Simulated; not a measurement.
# Ta2Al2O8, a composed functional: a self-consistent calculation at fixed positions

Program: an electronic-structure code (development build), plane waves with its own PAW datasets. The cell matches entry 2002498 of the Crystallography Open Database, at 0.984 times its volume per atom.

## Input

Lengths are in Å, energies in eV and positions fractional. Keys for the starting density, mixing and convergence are left out.

```yaml
crystal:
  lattice:
    - [6.03471244, 1.87779763, 0.0]
    - [6.03471244, -1.87779763, 0.0]
    - [1.95438153, 0.0, -6.10914802]
  atoms:
    - { symbol: Ta, position: [0.1055, 0.1055, 0.7673] }
    - { symbol: Ta, position: [0.8945, 0.8945, 0.2327] }
    - { symbol: Al, position: [0.1996, 0.1996, 0.1824] }
    - { symbol: Al, position: [0.8004, 0.8004, 0.8176] }
    - { symbol: O, position: [0.141, 0.141, 0.474] }
    - { symbol: O, position: [0.859, 0.859, 0.526] }
    - { symbol: O, position: [0.262, 0.262, 0.86] }
    - { symbol: O, position: [0.738, 0.738, 0.14] }
    - { symbol: O, position: [0.058, 0.058, 0.134] }
    - { symbol: O, position: [0.942, 0.942, 0.866] }
    - { symbol: O, position: [0.64, 0.64, 0.8] }
    - { symbol: O, position: [0.36, 0.36, 0.2] }
kpoints:
  mp_grid: { grid: [5, 5, 3], shift: [0.5, 0.5, 0.0] }
magnetization:
  spin_polarized: false
scf:
  occupations: { method: fermi_dirac }
  lower_state_search: "off"
hamiltonian:
  pseudopotentials: { kind: paw }
  xc: { exchange: { pbe: 0.88, rpw86: 0.12 }, correlation: lyp }
basis:
  ecutwfc: 420
```

## Result

- Free energy: -25503.8442 eV per cell, -2125.3203 eV per atom (its zero depends on the PAW datasets)
- Energy extrapolated to zero smearing: -25503.8442 eV per cell
- Valence electrons: 80
- k-points at the start of the run: 24
- Spin: not polarised

Electrons near each atom are the smooth valence density's integral over a sphere (radii in Å: Ta 1.40, Al 1.40, O 0.95). The spheres may overlap, only waves up to 11 Å⁻¹ are summed, and the values aren't ionic charges.

| Atom | Electrons |
|---|---|
| Ta 1 | 12.19 |
| Ta 2 | 12.19 |
| Al 3 | 3.91 |
| Al 4 | 3.91 |
| O 5 | 5.87 |
| O 6 | 5.87 |
| O 7 | 5.88 |
| O 8 | 5.88 |
| O 9 | 5.89 |
| O 10 | 5.89 |
| O 11 | 5.91 |
| O 12 | 5.91 |

Long-wave Fourier components of the smooth valence density, as its integral over the cell times exp(-iG·r), in electrons:

| h k l | d, Å | Re | Im |
|---|---|---|---|
| 0 0 1 | 6.109 | 10.9 | 0.00 |
| 1 1 0 | 5.748 | -4.99 | 0.00 |
| 1 1 1 | 5.018 | 18.1 | 0.00 |
| 1 1 -1 | 3.666 | -15.8 | 0.00 |
| 0 1 0 | 3.570 | 20.9 | 0.00 |
| 1 0 0 | 3.570 | 20.9 | 0.00 |
| 0 1 1 | 3.218 | 3.12 | 0.00 |
| 1 0 1 | 3.218 | 3.12 | 0.00 |
| 1 1 2 | 3.120 | 1.05 | 0.00 |
| 0 0 2 | 3.055 | -14.7 | 0.00 |
| 2 2 1 | 2.973 | 10.2 | 0.00 |
| 0 1 -1 | 2.962 | -4.93 | 0.00 |
| 1 0 -1 | 2.962 | -4.93 | 0.00 |
| 2 2 0 | 2.874 | -17.5 | 0.00 |

This state isn't known to be the ground state.
